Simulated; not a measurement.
# O4Cu2Ni2, PBE with spin-orbit coupling: a self-consistent calculation at fixed positions

Program: an electronic-structure code (development build), plane waves with its own PAW datasets. The cell is a known structure type with other elements put in, then strained and with its atoms displaced. It was generated, and needn't be a real material.

## Input

Lengths are in Å, energies in eV and positions fractional. Keys for the starting density, mixing and convergence are left out.

```yaml
crystal:
  lattice:
    - [3.008171, 0.007035, 0.02572]
    - [-1.497993, 2.541786, -0.019315]
    - [0.097024, -0.028116, 11.643571]
  atoms:
    - { symbol: O, position: [0.30583, 0.632665, 0.094067] }
    - { symbol: O, position: [0.75104, 0.386283, 0.5885] }
    - { symbol: O, position: [0.34749, 0.663511, 0.412047] }
    - { symbol: O, position: [0.728872, 0.362308, 0.915439] }
    - { symbol: Cu, position: [0.310838, 0.688472, 0.259416], spin: 1, spin_axis: [0.00833, -0.00241, 0.99996] }
    - { symbol: Cu, position: [0.648577, 0.308143, 0.757389], spin: -1, spin_axis: [0.00833, -0.00241, 0.99996] }
    - { symbol: Ni, position: [0.989084, 0.029712, 0.00401], spin: 2, spin_axis: [0.00833, -0.00241, 0.99996] }
    - { symbol: Ni, position: [0.031188, 0.041212, 0.499954], spin: -2, spin_axis: [0.00833, -0.00241, 0.99996] }
kpoints:
  mp_grid: { grid: [7, 7, 2], shift: [0.5, 0.5, 0.5] }
magnetization:
  noncollinear: true
  spin_orbit: true
scf:
  occupations: { method: gaussian, width: 0.0356 }
hamiltonian:
  pseudopotentials: { kind: paw_fr }
  xc: pbe
basis:
  ecutwfc: 420
```

## Result

- Free energy: -27195.8839 eV per cell, -3399.4855 eV per atom (its zero depends on the PAW datasets)
- Energy extrapolated to zero smearing: -27195.8826 eV per cell
- Valence electrons: 98
- k-points at the start of the run: 98
- Spin: spinor wavefunctions
- Total spin moment of the cell: about (0.0, 0.0, 0.0) μB

Electrons near each atom are the smooth valence density's integral over a sphere (radii in Å: O 0.95, Cu 1.40, Ni 1.38). The spheres may overlap, only waves up to 11 Å⁻¹ are summed, and the values aren't ionic charges. The spin moments are the program's own, under a smooth weight round each atom that overlaps its neighbours', so an atom can show some of a neighbour's spin and they needn't add up to the total.

| Atom | Electrons | Spin moment (x, y, z), μB |
|---|---|---|
| O 1 | 5.63 | 0.00, 0.00, 0.14 |
| O 2 | 5.61 | 0.00, 0.00, -0.15 |
| O 3 | 5.69 | 0.00, 0.00, -0.13 |
| O 4 | 5.66 | 0.00, 0.00, 0.15 |
| Cu 5 | 18.85 | 0.00, 0.00, 0.01 |
| Cu 6 | 18.61 | 0.00, 0.00, 0.00 |
| Ni 7 | 18.16 | -0.01, -0.01, 0.77 |
| Ni 8 | 18.15 | -0.02, -0.01, -0.77 |

Long-wave Fourier components of the smooth valence density, as its integral over the cell times exp(-iG·r), in electrons:

| h k l | d, Å | Re | Im |
|---|---|---|---|
| 0 0 1 | 11.642 | -0.29 | -0.71 |
| 0 0 2 | 5.821 | 7.83 | 2.54 |
| 0 0 3 | 3.881 | 0.36 | -1.13 |
| 0 0 4 | 2.911 | 43.8 | -6.66 |
| 1 0 0 | 2.595 | 7.50 | -2.32 |
| 1 -1 0 | 2.584 | -1.10 | 3.14 |
| 0 1 0 | 2.545 | 4.15 | -4.86 |
| 1 0 1 | 2.539 | -30.3 | 2.60 |
| 1 -1 1 | 2.532 | 26.9 | 2.28 |
| 1 0 -1 | 2.526 | 31.1 | 5.74 |
| 1 -1 -1 | 2.514 | -27.6 | -0.14 |
| 0 1 -1 | 2.489 | -30.4 | -0.90 |
| 0 1 1 | 2.484 | 30.6 | -1.61 |
| 1 0 2 | 2.381 | 34.2 | -2.24 |

This state isn't known to be the ground state.
